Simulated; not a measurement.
# In2Lu3N2Sc3, r2SCAN: a self-consistent calculation at fixed positions

Program: an electronic-structure code (development build), plane waves with its own PAW datasets. The cell is a stack of two films. It was generated, and needn't be a real material.

## Input

Lengths are in Å, energies in eV and positions fractional. Keys for the starting density, mixing and convergence are left out.

```yaml
crystal:
  lattice:
    - [4.493004, -0.045461, -0.038692]
    - [-0.045461, 4.548504, 0.120269]
    - [-0.082974, 0.257913, 9.947071]
  atoms:
    - { symbol: In, position: [0.465254, 0.082694, 0.367607] }
    - { symbol: Lu, position: [0.468901, 0.548681, 0.132548] }
    - { symbol: Lu, position: [0.992055, 0.053566, 0.121671] }
    - { symbol: Lu, position: [0.002451, 0.524315, 0.376] }
    - { symbol: "N", position: [0.965641, 0.534287, 0.138437] }
    - { symbol: In, position: [0.292923, 0.346223, 0.641116] }
    - { symbol: "N", position: [0.732887, 0.81357, 0.871804] }
    - { symbol: Sc, position: [0.733805, 0.323037, 0.856759] }
    - { symbol: Sc, position: [0.814867, 0.811553, 0.635464] }
    - { symbol: Sc, position: [0.294949, 0.839342, 0.872109] }
kpoints:
  mp_grid: { grid: [4, 4, 2], shift: [0.5, 0.0, 0.0] }
magnetization:
  spin_polarized: false
scf:
  occupations: { method: fermi_dirac }
  lower_state_search: "off"
hamiltonian:
  pseudopotentials: { kind: paw }
  xc: r2scan
basis:
  ecutwfc: 500
```

## Result

- Free energy: -62653.0966 eV per cell, -6265.3097 eV per atom (its zero depends on the PAW datasets)
- Energy extrapolated to zero smearing: -62653.0097 eV per cell
- Valence electrons: 144
- k-points at the start of the run: 16
- Spin: not polarised

Electrons near each atom are the smooth valence density's integral over a sphere (radii in Å: In 1.40, Lu 1.40, N 1.02, Sc 1.40). The spheres may overlap, only waves up to 11 Å⁻¹ are summed, and the values aren't ionic charges.

| Atom | Electrons |
|---|---|
| In 1 | 11.62 |
| Lu 2 | 23.12 |
| Lu 3 | 23.05 |
| Lu 4 | 22.90 |
| N 5 | 4.96 |
| In 6 | 11.62 |
| N 7 | 4.87 |
| Sc 8 | 9.62 |
| Sc 9 | 9.42 |
| Sc 10 | 9.83 |

Long-wave Fourier components of the smooth valence density, as its integral over the cell times exp(-iG·r), in electrons:

| h k l | d, Å | Re | Im |
|---|---|---|---|
| 0 0 1 | 9.936 | 13.6 | -27.6 |
| 0 0 2 | 4.968 | -8.37 | -12.4 |
| 0 1 0 | 4.543 | -16.3 | 1.32 |
| 1 0 0 | 4.492 | 12.2 | -2.25 |
| 0 1 1 | 4.216 | 7.81 | 15.4 |
| 1 0 -1 | 4.118 | -1.73 | 15.6 |
| 1 0 1 | 4.068 | -12.1 | -7.92 |
| 0 1 -1 | 4.053 | 12.1 | -7.38 |
| 0 1 2 | 3.443 | 1.15 | -1.59 |
| 1 0 -2 | 3.359 | 8.31 | -2.84 |
| 0 0 3 | 3.312 | -11.6 | -26.9 |
| 1 0 2 | 3.305 | -2.00 | 2.22 |
| 0 1 -2 | 3.269 | 5.31 | 3.86 |
| 1 -1 0 | 3.226 | 10.6 | 4.84 |

This state isn't known to be the ground state.
